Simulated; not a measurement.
# CuTe, a composed functional: a self-consistent calculation at fixed positions

Program: an electronic-structure code (development build), plane waves with its own PAW datasets. The cell is a known structure type with other elements put in, then strained and with its atoms displaced. It was generated, and needn't be a real material.

## Input

Lengths are in Å, energies in eV and positions fractional. Keys for the starting density, mixing and convergence are left out.

```yaml
crystal:
  lattice:
    - [-0.002458, 2.718035, 2.707148]
    - [2.697364, 0.002175, 2.702515]
    - [2.69977, 2.715808, -0.000231]
  atoms:
    - { symbol: Cu, position: [0.0244, 0.992363, 0.003015], spin: 1.0 }
    - { symbol: Te, position: [0.174754, 0.300643, 0.273277], spin: 0.0 }
kpoints:
  mp_grid: { grid: [4, 4, 4], shift: [0, 0, 0] }
magnetization:
  spin_polarized: true
scf:
  occupations: { method: fermi_dirac }
hamiltonian:
  pseudopotentials: { kind: paw }
  xc:
    exchange: pbe
    correlation: pbe
    exx: { coeff: 0.385, omega: 0.322 }
basis:
  ecutwfc: 420
```

## Result

The hybrid ran on the mesh above. Its free energy and density were then corrected to a 6×6×6 mesh, by adding the change that a PBE run showed between the two meshes.

- Free energy: -13609.4322 eV per cell, -6804.7161 eV per atom (its zero depends on the PAW datasets)
- Valence electrons: 35
- k-points at the start of the run: 36
- Spin: collinear, with every site's spin moment under 0.01 μB

Electrons near each atom are the smooth valence density's integral over a sphere (radii in Å: Cu 1.40, Te 1.40). The spheres may overlap, only waves up to 11 Å⁻¹ are summed, and the values aren't ionic charges.

| Atom | Electrons |
|---|---|
| Cu 1 | 19.41 |
| Te 2 | 14.50 |

Long-wave Fourier components of the smooth valence density, as its integral over the cell times exp(-iG·r), in electrons:

| h k l | d, Å | Re | Im |
|---|---|---|---|
| 1 0 0 | 3.129 | 19.2 | -11.0 |
| 0 0 1 | 3.126 | 13.5 | -9.85 |
| 1 1 1 | 3.125 | 14.7 | 7.83 |
| 0 1 0 | 3.122 | 11.8 | -8.44 |
| 1 0 1 | 2.716 | 5.62 | -5.14 |
| 1 1 0 | 2.705 | 5.41 | -2.77 |
| 0 1 1 | 2.700 | 6.28 | 4.22 |
| 2 1 1 | 1.918 | 15.7 | -0.40 |
| 0 1 -1 | 1.915 | 16.5 | -0.21 |
| 1 -1 0 | 1.915 | 14.8 | 1.80 |
| 1 1 2 | 1.915 | 16.5 | -2.34 |
| 1 0 -1 | 1.913 | 15.5 | 1.81 |
| 1 2 1 | 1.909 | 16.3 | -2.53 |
| 2 0 1 | 1.637 | 5.79 | 0.02 |

This state isn't known to be the ground state.
